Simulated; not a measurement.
# V4O8Mg2, PBE +U: a self-consistent calculation at fixed positions

Program: an electronic-structure code (development build), plane waves with its own PAW datasets. The cell is a known structure type with other elements put in, at an estimated volume. It was generated, and needn't be a real material.

## Input

Lengths are in Å, energies in eV and positions fractional. Keys for the starting density, mixing and convergence are left out.

```yaml
crystal:
  lattice:
    - [0.0, 4.31702113, 4.31702113]
    - [4.31702113, 0.0, 4.31702113]
    - [4.31702113, 4.31702113, 0.0]
  atoms:
    - { symbol: V, position: [0.625, 0.625, 0.625] }
    - { symbol: V, position: [0.125, 0.625, 0.625] }
    - { symbol: V, position: [0.625, 0.625, 0.125] }
    - { symbol: V, position: [0.625, 0.125, 0.625] }
    - { symbol: O, position: [0.38, 0.38, 0.38] }
    - { symbol: O, position: [0.39, 0.87, 0.87] }
    - { symbol: O, position: [0.38, 0.38, 0.86] }
    - { symbol: O, position: [0.87, 0.39, 0.87] }
    - { symbol: O, position: [0.86, 0.38, 0.38] }
    - { symbol: O, position: [0.87, 0.87, 0.87] }
    - { symbol: O, position: [0.38, 0.86, 0.38] }
    - { symbol: O, position: [0.87, 0.87, 0.39] }
    - { symbol: Mg, position: [0.0, 0.0, 0.0] }
    - { symbol: Mg, position: [0.25, 0.25, 0.25] }
kpoints:
  mp_grid: { grid: [4, 4, 4], shift: [0.0, 0.0, 0.0] }
magnetization:
  spin_polarized: true
scf:
  occupations: { method: tetrahedron }
hamiltonian:
  pseudopotentials: { kind: paw }
  xc: pbe
  hubbard: { projectors: atomic, sites: [{ species: V, l: d, u_eff: 3.73 }] }
basis:
  ecutwfc: 420
```

## Result

- Free energy: -20037.6128 eV per cell, -1431.2581 eV per atom (its zero depends on the PAW datasets)
- Valence electrons: 120
- k-points at the start of the run: 36 (the crystal's symmetry wasn't imposed)
- Spin: collinear
- Total spin moment of the cell: about 0.0 μB

Electrons near each atom are the smooth valence density's integral over a sphere (radii in Å: V 1.40, O 0.95, Mg 1.40). The spheres may overlap, only waves up to 11 Å⁻¹ are summed, and the values aren't ionic charges. The spin moments are the program's own, from other spheres that don't overlap.

| Atom | Electrons | Spin moment, μB |
|---|---|---|
| V 1 | 12.24 | 1.62 |
| V 2 | 12.25 | -1.63 |
| V 3 | 12.25 | 1.63 |
| V 4 | 12.24 | -1.62 |
| O 5 | 5.72 | 0.03 |
| O 6 | 5.72 | -0.01 |
| O 7 | 5.72 | 0.01 |
| O 8 | 5.72 | -0.03 |
| O 9 | 5.72 | -0.01 |
| O 10 | 5.72 | 0.03 |
| O 11 | 5.72 | -0.03 |
| O 12 | 5.72 | 0.01 |
| Mg 13 | 9.94 | 0.00 |
| Mg 14 | 9.94 | 0.00 |

Long-wave Fourier components of the smooth valence density, as its integral over the cell times exp(-iG·r), in electrons:

| h k l | d, Å | Re | Im |
|---|---|---|---|
| 0 0 1 | 4.985 | -8.04 | 8.04 |
| 0 1 0 | 4.985 | -8.02 | 8.02 |
| 1 0 0 | 4.985 | -8.04 | 8.04 |
| 1 1 1 | 4.985 | -8.02 | -8.02 |
| 0 1 -1 | 3.053 | 14.5 | 0.00 |
| 1 0 -1 | 3.053 | 14.5 | 0.00 |
| 1 1 2 | 3.053 | 14.5 | 0.00 |
| 1 2 1 | 3.053 | 14.6 | 0.00 |
| 1 -1 0 | 3.053 | 14.5 | 0.00 |
| 2 1 1 | 3.053 | 14.5 | 0.00 |
| 0 1 2 | 2.603 | 16.8 | 16.8 |
| 0 2 1 | 2.603 | 16.8 | 16.8 |
| 1 0 2 | 2.603 | 16.8 | 16.8 |
| 1 1 -1 | 2.603 | 16.8 | -16.8 |

This state isn't known to be the ground state.
